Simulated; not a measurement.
# CdAg, r2SCAN: a self-consistent calculation at fixed positions

Program: an electronic-structure code (development build), plane waves with its own PAW datasets. The cell is a known structure type with other elements put in, at an estimated volume. It was generated, and needn't be a real material.

## Input

Lengths are in Å, energies in eV and positions fractional. Keys for the starting density, mixing and convergence are left out.

```yaml
crystal:
  lattice:
    - [3.451188, 0.0, 0.0]
    - [0.0, 3.451188, 0.0]
    - [0.0, 0.0, 3.451188]
  atoms:
    - { symbol: Cd, position: [0.5, 0.5, 0.5] }
    - { symbol: Ag, position: [0.0, 0.0, 0.0] }
kpoints:
  mp_grid: { grid: [5, 5, 5], shift: [0.0, 0.0, 0.0] }
magnetization:
  spin_polarized: false
scf:
  occupations: { method: fermi_dirac, width: 0.0115 }
  lower_state_search: "off"
hamiltonian:
  pseudopotentials: { kind: paw }
  xc: r2scan
basis:
  ecutwfc: 500
```

## Result

- Free energy: -15872.2036 eV per cell, -7936.1018 eV per atom (its zero depends on the PAW datasets)
- Energy extrapolated to zero smearing: -15872.2031 eV per cell
- Valence electrons: 39
- k-points at the start of the run: 10
- Spin: not polarised

Electrons near each atom are the smooth valence density's integral over a sphere (radii in Å: Cd 1.40, Ag 1.40). The spheres may overlap, only waves up to 11 Å⁻¹ are summed, and the values aren't ionic charges.

| Atom | Electrons |
|---|---|
| Cd 1 | 18.68 |
| Ag 2 | 18.00 |

Long-wave Fourier components of the smooth valence density, as its integral over the cell times exp(-iG·r), in electrons:

| h k l | d, Å | Re | Im |
|---|---|---|---|
| 0 0 1 | 3.451 | -0.80 | 0.00 |
| 0 1 0 | 3.451 | -0.80 | 0.00 |
| 1 0 0 | 3.451 | -0.80 | 0.00 |
| 0 1 1 | 2.440 | 22.0 | 0.00 |
| 0 1 -1 | 2.440 | 22.0 | 0.00 |
| 1 0 1 | 2.440 | 22.0 | 0.00 |
| 1 0 -1 | 2.440 | 22.0 | 0.00 |
| 1 1 0 | 2.440 | 22.0 | 0.00 |
| 1 -1 0 | 2.440 | 22.0 | 0.00 |
| 1 1 1 | 1.992 | -0.88 | 0.00 |
| 1 1 -1 | 1.992 | -0.88 | 0.00 |
| 1 -1 1 | 1.992 | -0.88 | 0.00 |
| 1 -1 -1 | 1.992 | -0.88 | 0.00 |
| 0 0 2 | 1.726 | 14.2 | 0.00 |

This state isn't known to be the ground state.
